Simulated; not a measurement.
# Zn6Ta2N8, r2SCAN: a self-consistent calculation at fixed positions

Program: an electronic-structure code (development build), plane waves with its own PAW datasets. The cell is a known structure type with other elements put in, at an estimated volume. It was generated, and needn't be a real material.

## Input

Lengths are in Å, energies in eV and positions fractional. Keys for the starting density, mixing and convergence are left out.

```yaml
crystal:
  lattice:
    - [6.5402, 0.0, 0.0]
    - [0.0, 5.665377, 0.0]
    - [0.0, 0.0, 5.304363]
  atoms:
    - { symbol: Zn, position: [0.2512, 0.8455, 0.6592] }
    - { symbol: Zn, position: [0.2488, 0.1545, 0.1592] }
    - { symbol: Zn, position: [0.7488, 0.8455, 0.6592] }
    - { symbol: Zn, position: [0.7512, 0.1545, 0.1592] }
    - { symbol: Zn, position: [0.0, 0.3205, 0.6775] }
    - { symbol: Zn, position: [0.5, 0.6795, 0.1775] }
    - { symbol: Ta, position: [0.0, 0.674, 0.16] }
    - { symbol: Ta, position: [0.5, 0.326, 0.66] }
    - { symbol: "N", position: [0.752, 0.842, 0.025] }
    - { symbol: "N", position: [0.748, 0.158, 0.525] }
    - { symbol: "N", position: [0.248, 0.842, 0.025] }
    - { symbol: "N", position: [0.252, 0.158, 0.525] }
    - { symbol: "N", position: [0.0, 0.295, 0.104] }
    - { symbol: "N", position: [0.5, 0.705, 0.604] }
    - { symbol: "N", position: [0.0, 0.68, 0.59] }
    - { symbol: "N", position: [0.5, 0.32, 0.09] }
kpoints:
  mp_grid: { grid: [3, 3, 4], shift: [0.5, 0.5, 0.0] }
magnetization:
  spin_polarized: false
scf:
  occupations: { method: fermi_dirac }
  lower_state_search: "off"
hamiltonian:
  pseudopotentials: { kind: paw }
  xc: r2scan
basis:
  ecutwfc: 500
```

## Result

- Free energy: -42922.5590 eV per cell, -2682.6599 eV per atom (its zero depends on the PAW datasets)
- Energy extrapolated to zero smearing: -42922.4125 eV per cell
- Valence electrons: 138
- k-points at the start of the run: 12
- Spin: not polarised

Electrons near each atom are the smooth valence density's integral over a sphere (radii in Å: Zn 1.40, Ta 1.40, N 1.02). The spheres may overlap, only waves up to 11 Å⁻¹ are summed, and the values aren't ionic charges.

| Atom | Electrons |
|---|---|
| Zn 1 | 12.46 |
| Zn 2 | 12.46 |
| Zn 3 | 12.46 |
| Zn 4 | 12.46 |
| Zn 5 | 11.49 |
| Zn 6 | 11.49 |
| Ta 7 | 11.26 |
| Ta 8 | 11.26 |
| N 9 | 5.00 |
| N 10 | 5.00 |
| N 11 | 5.00 |
| N 12 | 5.00 |
| N 13 | 4.96 |
| N 14 | 4.96 |
| N 15 | 4.87 |
| N 16 | 4.87 |

Long-wave Fourier components of the smooth valence density, as its integral over the cell times exp(-iG·r), in electrons:

| h k l | d, Å | Re | Im |
|---|---|---|---|
| 0 1 0 | 5.665 | 8.97 | 0.00 |
| 1 1 0 | 4.282 | 0.00 | -2.59 |
| 1 -1 0 | 4.282 | 0.00 | 2.59 |
| 1 0 1 | 4.120 | 0.62 | 1.99 |
| 1 0 -1 | 4.120 | 0.62 | -1.99 |
| 0 1 1 | 3.872 | -5.22 | -0.45 |
| 0 1 -1 | 3.872 | 5.22 | -0.45 |
| 1 1 1 | 3.332 | 1.07 | -1.79 |
| 1 1 -1 | 3.332 | 1.07 | 1.79 |
| 1 -1 1 | 3.332 | 1.07 | -1.79 |
| 1 -1 -1 | 3.332 | 1.07 | 1.79 |
| 2 0 0 | 3.270 | -3.38 | 0.00 |
| 0 2 0 | 2.833 | -44.4 | 0.00 |
| 2 1 0 | 2.832 | -42.9 | 0.00 |

This state isn't known to be the ground state.
